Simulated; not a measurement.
# TiAl15P16, r2SCAN: a self-consistent calculation at fixed positions

Program: an electronic-structure code (development build), plane waves with its own PAW datasets. The cell is a crystal's, with a point defect. It was generated, and needn't be a real material.

## Input

Lengths are in Å, energies in eV and positions fractional. Keys for the starting density, mixing and convergence are left out.

```yaml
crystal:
  lattice:
    - [-5.4202856, 5.4202856, 5.4202856]
    - [5.4202856, -5.4202856, 5.4202856]
    - [5.4202856, 5.4202856, -5.4202856]
  atoms:
    - { symbol: Ti, position: [0.0, 0.0, 0.0], spin: 1.0 }
    - { symbol: Al, position: [0.0, 0.25, 0.75] }
    - { symbol: Al, position: [0.0, 0.5, 0.5] }
    - { symbol: Al, position: [0.0, 0.75, 0.25] }
    - { symbol: Al, position: [0.25, 0.0, 0.75] }
    - { symbol: Al, position: [0.25, 0.25, 0.5] }
    - { symbol: Al, position: [0.25, 0.5, 0.25] }
    - { symbol: Al, position: [0.25, 0.75, 0.0] }
    - { symbol: Al, position: [0.5, 0.0, 0.5] }
    - { symbol: Al, position: [0.5, 0.25, 0.25] }
    - { symbol: Al, position: [0.5, 0.5, 0.0] }
    - { symbol: Al, position: [0.5, 0.75, 0.75] }
    - { symbol: Al, position: [0.75, 0.0, 0.25] }
    - { symbol: Al, position: [0.75, 0.25, 0.0] }
    - { symbol: Al, position: [0.75, 0.5, 0.75] }
    - { symbol: Al, position: [0.75, 0.75, 0.5] }
    - { symbol: P, position: [0.25, 0.25, 0.25] }
    - { symbol: P, position: [0.25, 0.5, 0.0] }
    - { symbol: P, position: [0.25, 0.75, 0.75] }
    - { symbol: P, position: [0.25, 0.0, 0.5] }
    - { symbol: P, position: [0.5, 0.25, 0.0] }
    - { symbol: P, position: [0.5, 0.5, 0.75] }
    - { symbol: P, position: [0.5, 0.75, 0.5] }
    - { symbol: P, position: [0.5, 0.0, 0.25] }
    - { symbol: P, position: [0.75, 0.25, 0.75] }
    - { symbol: P, position: [0.75, 0.5, 0.5] }
    - { symbol: P, position: [0.75, 0.75, 0.25] }
    - { symbol: P, position: [0.75, 0.0, 0.0] }
    - { symbol: P, position: [0.0, 0.25, 0.5] }
    - { symbol: P, position: [0.0, 0.5, 0.25] }
    - { symbol: P, position: [0.0, 0.75, 0.0] }
    - { symbol: P, position: [0.0, 0.0, 0.75] }
kpoints:
  mp_grid: { grid: [3, 3, 3], shift: [0.5, 0.5, 0.5] }
magnetization:
  spin_polarized: true
scf:
  occupations: { method: fermi_dirac }
hamiltonian:
  pseudopotentials: { kind: paw }
  xc: r2scan
basis:
  ecutwfc: 500
```

## Result

- Free energy: -22779.7821 eV per cell, -711.8682 eV per atom (its zero depends on the PAW datasets)
- Energy extrapolated to zero smearing: -22779.7410 eV per cell
- Valence electrons: 137
- k-points at the start of the run: 14 (the crystal's symmetry wasn't imposed)
- Spin: collinear
- Total spin moment of the cell: about 0.9 μB

Electrons near each atom are the smooth valence density's integral over a sphere (radii in Å: Ti 1.40, Al 1.40, P 1.39). The spheres may overlap, only waves up to 11 Å⁻¹ are summed, and the values aren't ionic charges. The spin moments are the program's own, from other spheres that don't overlap.

| Atom | Electrons | Spin moment, μB |
|---|---|---|
| Ti 1 | 11.16 | 0.65 |
| Al 2 | 2.36 | 0.01 |
| Al 3 | 2.36 | 0.00 |
| Al 4 | 2.36 | 0.01 |
| Al 5 | 2.36 | 0.00 |
| Al 6 | 2.36 | 0.01 |
| Al 7 | 2.36 | 0.00 |
| Al 8 | 2.36 | 0.01 |
| Al 9 | 2.36 | 0.00 |
| Al 10 | 2.36 | 0.01 |
| Al 11 | 2.36 | 0.00 |
| Al 12 | 2.36 | 0.01 |
| Al 13 | 2.36 | 0.00 |
| Al 14 | 2.36 | 0.01 |
| Al 15 | 2.36 | 0.00 |
| Al 16 | 2.36 | 0.01 |
| P 17 | 4.88 | -0.01 |
| P 18 | 4.84 | 0.00 |
| P 19 | 4.84 | 0.00 |
| P 20 | 4.84 | 0.00 |
| P 21 | 4.84 | 0.00 |
| P 22 | 4.84 | 0.00 |
| P 23 | 4.84 | 0.00 |
| P 24 | 4.84 | 0.00 |
| P 25 | 4.84 | 0.00 |
| P 26 | 4.84 | 0.00 |
| P 27 | 4.84 | 0.00 |
| P 28 | 4.88 | -0.01 |
| P 29 | 4.84 | 0.00 |
| P 30 | 4.84 | 0.00 |
| P 31 | 4.88 | -0.01 |
| P 32 | 4.88 | -0.01 |

Long-wave Fourier components of the smooth valence density, as its integral over the cell times exp(-iG·r), in electrons:

| h k l | d, Å | Re | Im |
|---|---|---|---|
| 1 0 0 | 7.665 | 8.60 | 0.00 |
| 0 0 1 | 7.665 | 8.60 | 0.00 |
| 0 1 0 | 7.665 | 8.59 | 0.00 |
| 0 1 -1 | 7.665 | 8.60 | 0.00 |
| 1 0 -1 | 7.665 | 8.59 | 0.00 |
| 1 -1 0 | 7.665 | 8.60 | 0.00 |
| 1 1 -1 | 5.420 | 8.22 | 0.00 |
| 1 -1 1 | 5.420 | 8.22 | 0.00 |
| 1 -1 -1 | 5.420 | 8.22 | 0.00 |
| 1 1 0 | 4.426 | 7.88 | 0.02 |
| 0 1 1 | 4.426 | 7.88 | 0.02 |
| 0 1 -2 | 4.426 | 7.90 | 0.01 |
| 0 2 -1 | 4.426 | 7.88 | -0.02 |
| 1 0 1 | 4.426 | 7.90 | 0.01 |

This state isn't known to be the ground state.
